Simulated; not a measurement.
# TmRhBi, PBE: a self-consistent calculation at fixed positions

Program: an electronic-structure code (development build), plane waves with its own PAW datasets. The cell is a known structure type with other elements put in, then strained and with its atoms displaced. It was generated, and needn't be a real material.

## Input

Lengths are in Å, energies in eV and positions fractional. Keys for the starting density, mixing and convergence are left out.

```yaml
crystal:
  lattice:
    - [0.009, 3.259617, 3.247669]
    - [3.263978, -0.03939, 3.296059]
    - [3.255176, 3.299205, -0.030588]
  atoms:
    - { symbol: Tm, position: [0.485244, 0.515126, 0.492874] }
    - { symbol: Rh, position: [0.271378, 0.239507, 0.234295] }
    - { symbol: Bi, position: [0.996281, 0.027682, 0.983324] }
kpoints:
  mp_grid: { grid: [5, 5, 5], shift: [0.0, 0.0, 0.0] }
magnetization:
  spin_polarized: false
scf:
  occupations: { method: fermi_dirac }
  lower_state_search: "off"
hamiltonian:
  pseudopotentials: { kind: paw }
  xc: pbe
basis:
  ecutwfc: 420
```

## Result

- Free energy: -31712.4462 eV per cell, -10570.8154 eV per atom (its zero depends on the PAW datasets)
- Energy extrapolated to zero smearing: -31712.2223 eV per cell
- Valence electrons: 55
- k-points at the start of the run: 63
- Spin: not polarised

Electrons near each atom are the smooth valence density's integral over a sphere (radii in Å: Tm 1.40, Rh 1.40, Bi 1.40). The spheres may overlap, only waves up to 11 Å⁻¹ are summed, and the values aren't ionic charges.

| Atom | Electrons |
|---|---|
| Tm 1 | 20.96 |
| Rh 2 | 16.39 |
| Bi 3 | 12.98 |

Long-wave Fourier components of the smooth valence density, as its integral over the cell times exp(-iG·r), in electrons:

| h k l | d, Å | Re | Im |
|---|---|---|---|
| 0 1 0 | 3.825 | -7.13 | -12.7 |
| 0 0 1 | 3.811 | -6.70 | -12.4 |
| 1 1 1 | 3.764 | -8.30 | 11.4 |
| 1 0 0 | 3.751 | -9.56 | -13.9 |
| 1 0 1 | 3.298 | 13.5 | 3.80 |
| 1 1 0 | 3.286 | 13.6 | -0.54 |
| 0 1 1 | 3.255 | 13.7 | -3.30 |
| 0 1 -1 | 2.357 | 27.2 | -3.72 |
| 1 2 1 | 2.319 | 26.8 | -1.13 |
| 1 1 2 | 2.317 | 26.9 | 2.54 |
| 1 -1 0 | 2.317 | 26.5 | 1.94 |
| 1 0 -1 | 2.306 | 26.6 | -1.70 |
| 2 1 1 | 2.301 | 26.7 | 0.81 |
| 1 -1 1 | 2.000 | -7.85 | -7.95 |

This state isn't known to be the ground state.
